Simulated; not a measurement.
# Ho2B4C4, PBE: a self-consistent calculation at fixed positions

Program: an electronic-structure code (development build), plane waves with its own PAW datasets. The cell is strained, with displaced atoms. It was generated, and needn't be a real material.

## Input

Lengths are in Å, energies in eV and positions fractional. Keys for the starting density, mixing and convergence are left out.

```yaml
crystal:
  lattice:
    - [5.393072, 0.00024, -0.007531]
    - [0.00024, 5.375532, 0.004009]
    - [-0.004986, 0.002654, 3.594092]
  atoms:
    - { symbol: Ho, position: [0.994538, 0.993252, 0.965597] }
    - { symbol: Ho, position: [0.489276, 0.505858, 0.006804] }
    - { symbol: B, position: [0.349655, 0.852506, 0.504686] }
    - { symbol: B, position: [0.138347, 0.349484, 0.520346] }
    - { symbol: B, position: [0.638028, 0.142721, 0.522984] }
    - { symbol: B, position: [0.871056, 0.6448, 0.496712] }
    - { symbol: C, position: [0.154178, 0.655537, 0.48424] }
    - { symbol: C, position: [0.34288, 0.155838, 0.506377] }
    - { symbol: C, position: [0.845954, 0.322769, 0.511117] }
    - { symbol: C, position: [0.662802, 0.856976, 0.482515] }
kpoints:
  mp_grid: { grid: [4, 4, 5], shift: [0.5, 0.0, 0.0] }
magnetization:
  spin_polarized: false
scf:
  occupations: { method: fermi_dirac }
  lower_state_search: "off"
hamiltonian:
  pseudopotentials: { kind: paw }
  xc: pbe
basis:
  ecutwfc: 420
```

## Result

- Free energy: -24265.0301 eV per cell, -2426.5030 eV per atom (its zero depends on the PAW datasets)
- Energy extrapolated to zero smearing: -24264.3825 eV per cell
- Valence electrons: 70
- k-points at the start of the run: 40
- Spin: not polarised

Electrons near each atom are the smooth valence density's integral over a sphere (radii in Å: Ho 1.40, B 1.15, C 1.06). The spheres may overlap, only waves up to 11 Å⁻¹ are summed, and the values aren't ionic charges.

| Atom | Electrons |
|---|---|
| Ho 1 | 19.09 |
| Ho 2 | 19.02 |
| B 3 | 3.71 |
| B 4 | 3.78 |
| B 5 | 3.98 |
| B 6 | 3.62 |
| C 7 | 4.37 |
| C 8 | 4.28 |
| C 9 | 4.26 |
| C 10 | 4.21 |

Long-wave Fourier components of the smooth valence density, as its integral over the cell times exp(-iG·r), in electrons:

| h k l | d, Å | Re | Im |
|---|---|---|---|
| 1 0 0 | 5.393 | 0.49 | -0.72 |
| 0 1 0 | 5.375 | 0.70 | 1.01 |
| 1 1 0 | 3.807 | 25.1 | 2.29 |
| 1 -1 0 | 3.807 | 24.5 | 1.84 |
| 0 0 1 | 3.594 | 11.8 | 2.85 |
| 1 0 -1 | 2.995 | -0.43 | -3.87 |
| 0 1 1 | 2.990 | 0.05 | 4.89 |
| 1 0 1 | 2.987 | -0.70 | 3.13 |
| 0 1 -1 | 2.986 | -1.61 | -2.16 |
| 2 0 0 | 2.696 | 20.6 | 2.58 |
| 0 2 0 | 2.688 | 20.2 | -0.11 |
| 1 -1 -1 | 2.617 | 28.4 | -1.04 |
| 1 1 -1 | 2.615 | 28.1 | -1.32 |
| 1 1 1 | 2.612 | 28.1 | 3.02 |

This state isn't known to be the ground state.
